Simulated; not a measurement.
# RhS4SnCu2, PBE: a self-consistent calculation at fixed positions

Program: an electronic-structure code (development build), plane waves with its own PAW datasets. The cell is a known structure type with other elements put in, then strained and with its atoms displaced. It was generated, and needn't be a real material.

## Input

Lengths are in Å, energies in eV and positions fractional. Keys for the starting density, mixing and convergence are left out.

```yaml
crystal:
  lattice:
    - [-0.139983, 5.165438, 0.063193]
    - [5.295727, -0.139983, 0.022226]
    - [2.555686, 2.44965, -5.432632]
  atoms:
    - { symbol: Rh, position: [0.041205, 0.027052, 0.93367] }
    - { symbol: S, position: [0.342773, 0.354087, 0.754867] }
    - { symbol: S, position: [0.623211, 0.1371, 0.260397] }
    - { symbol: S, position: [0.867233, 0.96605, 0.683342] }
    - { symbol: S, position: [0.097986, 0.699105, 0.265291] }
    - { symbol: Sn, position: [0.493745, 0.478419, 0.032465] }
    - { symbol: Cu, position: [0.791971, 0.300926, 0.52233] }
    - { symbol: Cu, position: [0.222062, 0.709911, 0.526749] }
kpoints:
  mp_grid: { grid: [4, 4, 4], shift: [0.0, 0.0, 0.5] }
magnetization:
  spin_polarized: false
scf:
  occupations: { method: fermi_dirac }
  lower_state_search: "off"
hamiltonian:
  pseudopotentials: { kind: paw }
  xc: pbe
basis:
  ecutwfc: 420
```

## Result

- Free energy: -29283.6948 eV per cell, -3660.4618 eV per atom (its zero depends on the PAW datasets)
- Energy extrapolated to zero smearing: -29283.6067 eV per cell
- Valence electrons: 93
- k-points at the start of the run: 32
- Spin: not polarised

Electrons near each atom are the smooth valence density's integral over a sphere (radii in Å: Rh 1.40, S 1.32, Sn 1.40, Cu 1.40). The spheres may overlap, only waves up to 11 Å⁻¹ are summed, and the values aren't ionic charges.

| Atom | Electrons |
|---|---|
| Rh 1 | 16.85 |
| S 2 | 6.17 |
| S 3 | 5.49 |
| S 4 | 6.04 |
| S 5 | 5.67 |
| Sn 6 | 12.44 |
| Cu 7 | 19.36 |
| Cu 8 | 18.93 |

Long-wave Fourier components of the smooth valence density, as its integral over the cell times exp(-iG·r), in electrons:

| h k l | d, Å | Re | Im |
|---|---|---|---|
| 0 0 1 | 5.474 | -12.2 | 8.55 |
| 0 1 0 | 4.780 | -3.38 | -5.23 |
| 0 1 1 | 4.746 | 13.1 | 1.57 |
| 1 0 0 | 4.711 | 10.9 | -4.22 |
| 1 0 1 | 4.624 | -3.83 | 3.79 |
| 1 -1 0 | 3.796 | -9.78 | -1.80 |
| 1 1 1 | 3.598 | -5.38 | 3.48 |
| 1 -1 -1 | 3.136 | 50.4 | -10.6 |
| 1 -1 1 | 3.103 | 43.3 | 5.66 |
| 1 1 0 | 3.039 | 44.9 | 4.91 |
| 0 1 -1 | 3.017 | 6.66 | -8.02 |
| 1 0 -1 | 3.014 | -7.86 | -10.2 |
| 0 1 2 | 2.991 | -7.13 | 10.6 |
| 1 1 2 | 2.975 | 41.2 | -17.1 |

This state isn't known to be the ground state.
